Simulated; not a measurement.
# Pb4Se3, a composed functional: a self-consistent calculation at fixed positions

Program: an electronic-structure code (development build), plane waves with its own PAW datasets. The cell is a crystal's, with a point defect. It was generated, and needn't be a real material.

## Input

Lengths are in Å, energies in eV and positions fractional. Keys for the starting density, mixing and convergence are left out.

```yaml
crystal:
  lattice:
    - [-5.985754, -0.051701, 0.070679]
    - [-0.070679, -0.001658, 5.978422]
    - [3.009239, 6.099128, 2.952213]
  atoms:
    - { symbol: Pb, position: [0.979953, 0.931779, 0.999914] }
    - { symbol: Pb, position: [0.54319, 0.467194, 0.03804] }
    - { symbol: Pb, position: [0.802383, 0.708384, 0.593568] }
    - { symbol: Pb, position: [0.227896, 0.208124, 0.502559] }
    - { symbol: Se, position: [0.727514, 0.252499, 0.532576] }
    - { symbol: Se, position: [0.219633, 0.731457, 0.485784] }
    - { symbol: Se, position: [0.532517, 0.064525, 0.962211] }
kpoints:
  mp_grid: { grid: [4, 4, 3], shift: [0.0, 0.5, 0.0] }
magnetization:
  spin_polarized: false
scf:
  occupations: { method: methfessel_paxton, width: 0.0595 }
  lower_state_search: "off"
hamiltonian:
  pseudopotentials: { kind: paw }
  xc: { exchange: { rpw86: 0.37, b88: 0.63 }, correlation: lyp }
total_charge: 2
basis:
  ecutwfc: 420
```

## Result

- Free energy: -64282.9686 eV per cell, -9183.2812 eV per atom (its zero depends on the PAW datasets)
- Energy extrapolated to zero smearing: -64282.9682 eV per cell
- Valence electrons: 102
- k-points at the start of the run: 24
- Spin: not polarised

Electrons near each atom are the smooth valence density's integral over a sphere (radii in Å: Pb 1.40, Se 1.40). The spheres may overlap, only waves up to 11 Å⁻¹ are summed, and the values aren't ionic charges.

| Atom | Electrons |
|---|---|
| Pb 1 | 11.85 |
| Pb 2 | 11.79 |
| Pb 3 | 11.77 |
| Pb 4 | 11.83 |
| Se 5 | 14.91 |
| Se 6 | 14.86 |
| Se 7 | 14.95 |

Long-wave Fourier components of the smooth valence density, as its integral over the cell times exp(-iG·r), in electrons:

| h k l | d, Å | Re | Im |
|---|---|---|---|
| 0 0 1 | 6.073 | -13.0 | 8.90 |
| 1 0 -1 | 5.405 | -8.34 | 8.78 |
| 0 1 0 | 5.364 | 10.3 | -3.24 |
| 0 1 1 | 5.362 | 12.6 | 2.88 |
| 1 0 0 | 5.332 | -7.66 | 6.77 |
| 1 1 0 | 4.280 | 14.1 | 14.4 |
| 1 -1 -1 | 4.180 | 11.4 | 0.69 |
| 1 1 -1 | 3.519 | 0.20 | 16.3 |
| 1 1 1 | 3.478 | -3.96 | 0.65 |
| 1 -1 -2 | 3.462 | -1.24 | -0.60 |
| 1 -1 0 | 3.424 | -4.17 | -17.2 |
| 1 0 -2 | 3.380 | -19.8 | 2.18 |
| 0 1 -1 | 3.353 | 11.5 | -4.67 |
| 0 1 2 | 3.352 | 11.6 | 3.99 |

This state isn't known to be the ground state.
